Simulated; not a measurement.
# Os2Yb4Se8, a composed functional: a self-consistent calculation at fixed positions

Program: an electronic-structure code (development build), plane waves with its own PAW datasets. The cell is a known structure type with other elements put in, then strained and with its atoms displaced. It was generated, and needn't be a real material.

## Input

Lengths are in Å, energies in eV and positions fractional. Keys for the starting density, mixing and convergence are left out.

```yaml
crystal:
  lattice:
    - [0.004178, 5.995138, 5.699754]
    - [5.657602, 0.234811, 5.469122]
    - [5.818287, 5.92519, 0.074127]
  atoms:
    - { symbol: Os, position: [0.985331, 0.020567, 0.029135] }
    - { symbol: Os, position: [0.234121, 0.268101, 0.231233] }
    - { symbol: Yb, position: [0.639987, 0.62888, 0.626607] }
    - { symbol: Yb, position: [0.115589, 0.634788, 0.610291] }
    - { symbol: Yb, position: [0.611407, 0.652407, 0.11866] }
    - { symbol: Yb, position: [0.589148, 0.110905, 0.63649] }
    - { symbol: Se, position: [0.406042, 0.361358, 0.376893] }
    - { symbol: Se, position: [0.351865, 0.916308, 0.844997] }
    - { symbol: Se, position: [0.382982, 0.379705, 0.857556] }
    - { symbol: Se, position: [0.863638, 0.391911, 0.893597] }
    - { symbol: Se, position: [0.838667, 0.394515, 0.380656] }
    - { symbol: Se, position: [0.87779, 0.863188, 0.884704] }
    - { symbol: Se, position: [0.38805, 0.866565, 0.368644] }
    - { symbol: Se, position: [0.847715, 0.855921, 0.415037] }
kpoints:
  mp_grid: { grid: [3, 3, 3], shift: [0.0, 0.0, 0.5] }
magnetization:
  spin_polarized: false
scf:
  occupations: { method: fermi_dirac }
  lower_state_search: "off"
hamiltonian:
  pseudopotentials: { kind: paw }
  xc: { exchange: { rpw86: 0.43, slater: 0.57 }, correlation: pbesol }
basis:
  ecutwfc: 420
```

## Result

- Free energy: -120454.3940 eV per cell, -8603.8853 eV per atom (its zero depends on the PAW datasets)
- Energy extrapolated to zero smearing: -120454.0169 eV per cell
- Valence electrons: 256
- k-points at the start of the run: 14
- Spin: not polarised

Electrons near each atom are the smooth valence density's integral over a sphere (radii in Å: Os 1.40, Yb 1.40, Se 1.40). The spheres may overlap, only waves up to 11 Å⁻¹ are summed, and the values aren't ionic charges.

| Atom | Electrons |
|---|---|
| Os 1 | 14.56 |
| Os 2 | 14.42 |
| Yb 3 | 22.22 |
| Yb 4 | 22.06 |
| Yb 5 | 22.15 |
| Yb 6 | 22.31 |
| Se 7 | 15.09 |
| Se 8 | 15.21 |
| Se 9 | 15.08 |
| Se 10 | 15.23 |
| Se 11 | 15.02 |
| Se 12 | 14.97 |
| Se 13 | 15.08 |
| Se 14 | 15.30 |

Long-wave Fourier components of the smooth valence density, as its integral over the cell times exp(-iG·r), in electrons:

| h k l | d, Å | Re | Im |
|---|---|---|---|
| 1 0 0 | 6.704 | -23.9 | 21.7 |
| 1 1 1 | 6.700 | -14.8 | -28.3 |
| 0 0 1 | 6.588 | -18.6 | 18.5 |
| 0 1 0 | 6.346 | -14.7 | 21.3 |
| 1 0 1 | 5.835 | 7.91 | -3.42 |
| 0 1 1 | 5.732 | 1.16 | -3.91 |
| 1 1 0 | 5.540 | -14.0 | -1.63 |
| 1 1 2 | 4.151 | 21.0 | 12.1 |
| 2 1 1 | 4.130 | 22.4 | 9.82 |
| 1 0 -1 | 4.042 | 22.7 | -0.36 |
| 1 -1 0 | 4.030 | 23.4 | -10.7 |
| 1 2 1 | 3.927 | 22.4 | -9.71 |
| 0 1 -1 | 3.913 | 21.9 | -11.0 |
| 2 1 2 | 3.570 | 38.4 | -46.4 |

This state isn't known to be the ground state.
